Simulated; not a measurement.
# Bi4Sr2, a composed functional: a self-consistent calculation at fixed positions

Program: an electronic-structure code (development build), plane waves with its own PAW datasets. The cell is a known structure type with other elements put in, at an estimated volume. It was generated, and needn't be a real material.

## Input

Lengths are in Å, energies in eV and positions fractional. Keys for the starting density, mixing and convergence are left out.

```yaml
crystal:
  lattice:
    - [0.0, 4.638625, 4.638625]
    - [4.638625, 0.0, 4.638625]
    - [4.638625, 4.638625, 0.0]
  atoms:
    - { symbol: Bi, position: [0.625, 0.625, 0.625] }
    - { symbol: Bi, position: [0.125, 0.625, 0.625] }
    - { symbol: Bi, position: [0.625, 0.625, 0.125] }
    - { symbol: Bi, position: [0.625, 0.125, 0.625] }
    - { symbol: Sr, position: [0.0, 0.0, 0.0] }
    - { symbol: Sr, position: [0.25, 0.25, 0.25] }
kpoints:
  mp_grid: { grid: [4, 4, 4], shift: [0.0, 0.0, 0.0] }
magnetization:
  spin_polarized: false
scf:
  occupations: { method: gaussian, width: 0.0303 }
  lower_state_search: "off"
hamiltonian:
  pseudopotentials: { kind: paw }
  xc: { exchange: { pbe: 0.79, b88: 0.21 }, correlation: vwn5 }
basis:
  ecutwfc: 420
```

## Result

- Free energy: -57203.1465 eV per cell, -9533.8577 eV per atom (its zero depends on the PAW datasets)
- Energy extrapolated to zero smearing: -57203.1442 eV per cell
- Valence electrons: 80
- k-points at the start of the run: 8
- Spin: not polarised

Electrons near each atom are the smooth valence density's integral over a sphere (radii in Å: Bi 1.40, Sr 1.40). The spheres may overlap, only waves up to 11 Å⁻¹ are summed, and the values aren't ionic charges.

| Atom | Electrons |
|---|---|
| Bi 1 | 12.91 |
| Bi 2 | 12.91 |
| Bi 3 | 12.91 |
| Bi 4 | 12.91 |
| Sr 5 | 8.01 |
| Sr 6 | 8.01 |

Long-wave Fourier components of the smooth valence density, as its integral over the cell times exp(-iG·r), in electrons:

| h k l | d, Å | Re | Im |
|---|---|---|---|
| 0 0 1 | 5.356 | -9.63 | 9.63 |
| 0 1 0 | 5.356 | -9.63 | 9.63 |
| 1 0 0 | 5.356 | -9.63 | 9.63 |
| 1 1 1 | 5.356 | -9.63 | -9.63 |
| 0 1 -1 | 3.280 | 9.97 | 0.00 |
| 1 0 -1 | 3.280 | 9.97 | 0.00 |
| 1 1 2 | 3.280 | 9.97 | 0.00 |
| 1 2 1 | 3.280 | 9.97 | 0.00 |
| 1 -1 0 | 3.280 | 9.97 | 0.00 |
| 2 1 1 | 3.280 | 9.97 | 0.00 |
| 0 1 2 | 2.797 | 14.6 | 14.6 |
| 0 2 1 | 2.797 | 14.6 | 14.6 |
| 1 0 2 | 2.797 | 14.6 | 14.6 |
| 1 1 -1 | 2.797 | 14.6 | -14.6 |

This state isn't known to be the ground state.
